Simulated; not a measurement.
# Ru4Lu4, a composed functional: a self-consistent calculation at fixed positions

Program: an electronic-structure code (development build), plane waves with its own PAW datasets. The cell is a slab in vacuum. It was generated, and needn't be a real material.

## Input

Lengths are in Å, energies in eV and positions fractional. Keys for the starting density, mixing and convergence are left out.

```yaml
crystal:
  lattice:
    - [3.377212, 0.0, 0.0]
    - [-0.021124, 3.236155, 0.0]
    - [0.0, 0.0, 28.73956114]
  atoms:
    - { symbol: Ru, position: [0.524487, 0.460924, 0.3453954] }
    - { symbol: Ru, position: [0.493016, 0.453334, 0.47260203] }
    - { symbol: Ru, position: [0.496683, 0.365117, 0.58442197] }
    - { symbol: Ru, position: [0.457147, 0.373839, 0.70424044] }
    - { symbol: Lu, position: [0.99922, 0.003617, 0.29575956] }
    - { symbol: Lu, position: [0.029393, 0.956603, 0.4119024] }
    - { symbol: Lu, position: [0.96544, 0.963583, 0.52688124] }
    - { symbol: Lu, position: [0.002025, 0.884784, 0.65414189] }
kpoints:
  mp_grid: { grid: [5, 6, 1], shift: [0.5, 0.0, 0.0] }
magnetization:
  spin_polarized: false
scf:
  occupations: { method: fermi_dirac }
  lower_state_search: "off"
hamiltonian:
  pseudopotentials: { kind: paw }
  xc: { exchange: r2scan, correlation: pbe }
efield:
  axis: 3
  dipole_correction: true
basis:
  ecutwfc: 500
```

## Result

- Free energy: -82525.7647 eV per cell, -10315.7206 eV per atom (its zero depends on the PAW datasets)
- Energy extrapolated to zero smearing: -82525.6342 eV per cell
- Valence electrons: 164
- k-points at the start of the run: 16
- Spin: not polarised

Electrons near each atom are the smooth valence density's integral over a sphere (radii in Å: Ru 1.40, Lu 1.40). The spheres may overlap, only waves up to 11 Å⁻¹ are summed, and the values aren't ionic charges.

| Atom | Electrons |
|---|---|
| Ru 1 | 15.24 |
| Ru 2 | 15.23 |
| Ru 3 | 15.08 |
| Ru 4 | 15.02 |
| Lu 5 | 23.08 |
| Lu 6 | 23.01 |
| Lu 7 | 23.23 |
| Lu 8 | 23.13 |

Long-wave Fourier components of the smooth valence density, as the integral over the cell of the density times exp(-iG·r), in electrons:

| h k l | d, Å | Re | Im |
|---|---|---|---|
| 0 0 1 | 28.740 | -110 | -4.80 |
| 0 0 2 | 14.370 | 8.32 | 1.95 |
| 0 0 3 | 9.580 | 36.1 | 3.29 |
| 0 0 4 | 7.185 | -4.82 | -1.38 |
| 0 0 5 | 5.748 | -31.6 | -4.81 |
| 0 0 6 | 4.790 | 20.1 | 1.94 |
| 0 0 7 | 4.106 | 14.1 | 14.2 |
| 0 0 8 | 3.592 | -21.7 | -29.2 |
| 1 0 0 | 3.377 | 30.2 | -1.41 |
| 1 0 1 | 3.354 | -17.9 | -13.7 |
| 1 0 -1 | 3.354 | -21.8 | 12.9 |
| 1 0 2 | 3.288 | 1.19 | 7.81 |
| 1 0 -2 | 3.288 | -0.65 | -1.05 |
| 0 1 0 | 3.236 | 32.0 | -0.28 |

This state isn't known to be the ground state.
